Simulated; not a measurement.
# O8H4In4, PBEsol: a self-consistent calculation at fixed positions

Program: an electronic-structure code (development build), plane waves with its own PAW datasets. The cell is a known structure type with other elements put in, at an estimated volume, with no exact symmetry. It was generated, and needn't be a real material.

## Input

Lengths are in Å, energies in eV and positions fractional. Keys for the starting density, mixing and convergence are left out.

```yaml
crystal:
  lattice:
    - [4.82303943, 0.00034928, -0.05318636]
    - [0.00075727, 10.55796809, -0.03161647]
    - [-0.03493117, -0.00958983, 3.10973256]
  atoms:
    - { symbol: O, position: [0.701972, 0.191839, 0.262799] }
    - { symbol: O, position: [0.277832, 0.802992, 0.759649] }
    - { symbol: O, position: [0.224837, 0.314969, 0.754894] }
    - { symbol: O, position: [0.799071, 0.69793, 0.255705] }
    - { symbol: H, position: [0.415168, 0.085657, 0.251912] }
    - { symbol: H, position: [0.603357, 0.913574, 0.757648] }
    - { symbol: H, position: [0.91219, 0.417563, 0.741604] }
    - { symbol: H, position: [0.107747, 0.58275, 0.259223] }
    - { symbol: In, position: [0.033283, 0.853755, 0.269157] }
    - { symbol: In, position: [0.960866, 0.150762, 0.74655] }
    - { symbol: In, position: [0.564914, 0.641109, 0.754917] }
    - { symbol: In, position: [0.439363, 0.357458, 0.25598] }
    - { symbol: O, position: [0.190502, 0.04664, 0.25289] }
    - { symbol: O, position: [0.819526, 0.945114, 0.743605] }
    - { symbol: O, position: [0.704092, 0.444991, 0.733651] }
    - { symbol: O, position: [0.284703, 0.554922, 0.208871] }
kpoints:
  mp_grid: { grid: [4, 2, 6], shift: [0.0, 0.0, 0.0] }
magnetization:
  spin_polarized: false
scf:
  occupations: { method: cold, width: 0.1395 }
hamiltonian:
  pseudopotentials: { kind: paw }
  xc: pbesol
basis:
  ecutwfc: 420
```

## Result

- Free energy: -26651.0835 eV per cell, -1665.6927 eV per atom (its zero depends on the PAW datasets)
- Energy extrapolated to zero smearing: -26651.0835 eV per cell
- Valence electrons: 104
- k-points at the start of the run: 28
- Spin: not polarised

Electrons near each atom are the smooth valence density's integral over a sphere (radii in Å: O 0.95, H 0.66, In 1.40). The spheres may overlap, only waves up to 11 Å⁻¹ are summed, and the values aren't ionic charges.

| Atom | Electrons |
|---|---|
| O 1 | 5.72 |
| O 2 | 5.73 |
| O 3 | 5.83 |
| O 4 | 5.79 |
| H 5 | 0.68 |
| H 6 | 0.77 |
| H 7 | 0.86 |
| H 8 | 1.18 |
| In 9 | 12.18 |
| In 10 | 11.85 |
| In 11 | 11.87 |
| In 12 | 12.16 |
| O 13 | 5.74 |
| O 14 | 5.82 |
| O 15 | 5.82 |
| O 16 | 5.92 |

Long-wave Fourier components of the smooth valence density, as the integral over the cell of the density times exp(-iG·r), in electrons:

| h k l | d, Å | Re | Im |
|---|---|---|---|
| 0 1 0 | 10.558 | -0.91 | 0.31 |
| 0 2 0 | 5.279 | -8.37 | 1.00 |
| 1 0 0 | 4.822 | 2.50 | -0.03 |
| 1 1 0 | 4.386 | 23.5 | 2.29 |
| 1 -1 0 | 4.386 | 26.9 | -1.19 |
| 1 2 0 | 3.560 | 9.86 | -0.30 |
| 1 -2 0 | 3.560 | -10.3 | -1.13 |
| 0 3 0 | 3.519 | -0.09 | -0.16 |
| 0 0 1 | 3.109 | -0.86 | 0.18 |
| 0 1 -1 | 2.987 | -1.97 | 1.47 |
| 0 1 1 | 2.978 | -0.99 | -0.17 |
| 1 3 0 | 2.843 | -19.5 | -0.94 |
| 1 -3 0 | 2.843 | -17.3 | -1.72 |
| 0 2 -1 | 2.686 | -3.06 | -1.34 |

This state isn't known to be the ground state.
